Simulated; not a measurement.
# O7In2Ge2, a composed functional: a self-consistent calculation at fixed positions

Program: an electronic-structure code (development build), plane waves with its own PAW datasets. The cell is a slab in vacuum. It was generated, and needn't be a real material.

## Input

Lengths are in Å, energies in eV and positions fractional. Keys for the starting density, mixing and convergence are left out.

```yaml
crystal:
  lattice:
    - [4.828815, 0.0, 0.0]
    - [-1.324425, -6.46775, 0.0]
    - [0.0, 0.0, 12.708156]
  atoms:
    - { symbol: O, position: [0.992614, 0.727727, 0.170614] }
    - { symbol: O, position: [0.777786, 0.33928, 0.167342] }
    - { symbol: O, position: [0.207765, 0.154882, 0.172509] }
    - { symbol: O, position: [0.270931, 0.49549, 0.280252] }
    - { symbol: O, position: [0.700905, 0.965498, 0.276265] }
    - { symbol: O, position: [0.705584, 0.983674, 0.062681] }
    - { symbol: O, position: [0.300848, 0.504447, 0.060304] }
    - { symbol: In, position: [0.499202, 0.253717, 0.041233] }
    - { symbol: In, position: [0.485062, 0.22399, 0.303191] }
    - { symbol: Ge, position: [0.065569, 0.504699, 0.169126] }
    - { symbol: Ge, position: [0.887555, 0.960392, 0.172174] }
kpoints:
  mp_grid: { grid: [4, 3, 1], shift: [0.0, 0.5, 0.0] }
magnetization:
  spin_polarized: false
scf:
  occupations: { method: fermi_dirac }
  lower_state_search: "off"
hamiltonian:
  pseudopotentials: { kind: paw }
  xc:
    exchange: { pbe: { weight: 1.0, kappa: 1.294, mu: 0.2537 } }
    correlation: { pbe: { weight: 1.0, beta: 0.0351 } }
basis:
  ecutwfc: 420
```

## Result

- Free energy: -23962.1622 eV per cell, -2178.3784 eV per atom (its zero depends on the PAW datasets)
- Energy extrapolated to zero smearing: -23962.1506 eV per cell
- Valence electrons: 96
- k-points at the start of the run: 7
- Spin: not polarised

Electrons near each atom are the smooth valence density's integral over a sphere (radii in Å: O 0.95, In 1.40, Ge 1.40). The spheres may overlap, only waves up to 11 Å⁻¹ are summed, and the values aren't ionic charges.

| Atom | Electrons |
|---|---|
| O 1 | 6.05 |
| O 2 | 5.99 |
| O 3 | 5.80 |
| O 4 | 5.65 |
| O 5 | 5.81 |
| O 6 | 5.74 |
| O 7 | 5.66 |
| In 8 | 11.44 |
| In 9 | 11.29 |
| Ge 10 | 16.26 |
| Ge 11 | 15.80 |

Long-wave Fourier components of the smooth valence density, as its integral over the cell times exp(-iG·r), in electrons:

| h k l | d, Å | Re | Im |
|---|---|---|---|
| 0 0 1 | 12.708 | 38.4 | -70.6 |
| 0 1 0 | 6.468 | 0.34 | -20.2 |
| 0 0 2 | 6.354 | -24.3 | -38.0 |
| 0 1 1 | 5.764 | -13.2 | -7.46 |
| 0 1 -1 | 5.764 | 10.4 | -5.83 |
| 1 0 0 | 4.731 | 1.70 | 2.07 |
| 0 1 2 | 4.533 | -1.08 | 0.77 |
| 0 1 -2 | 4.533 | -2.03 | -2.76 |
| 1 0 1 | 4.433 | 5.73 | -6.20 |
| 1 0 -1 | 4.433 | 2.15 | 10.2 |
| 1 -1 0 | 4.246 | -0.14 | 2.60 |
| 0 0 3 | 4.236 | -13.4 | 0.56 |
| 1 -1 1 | 4.027 | 3.43 | 2.21 |
| 1 -1 -1 | 4.027 | -2.89 | 1.31 |

This state isn't known to be the ground state.
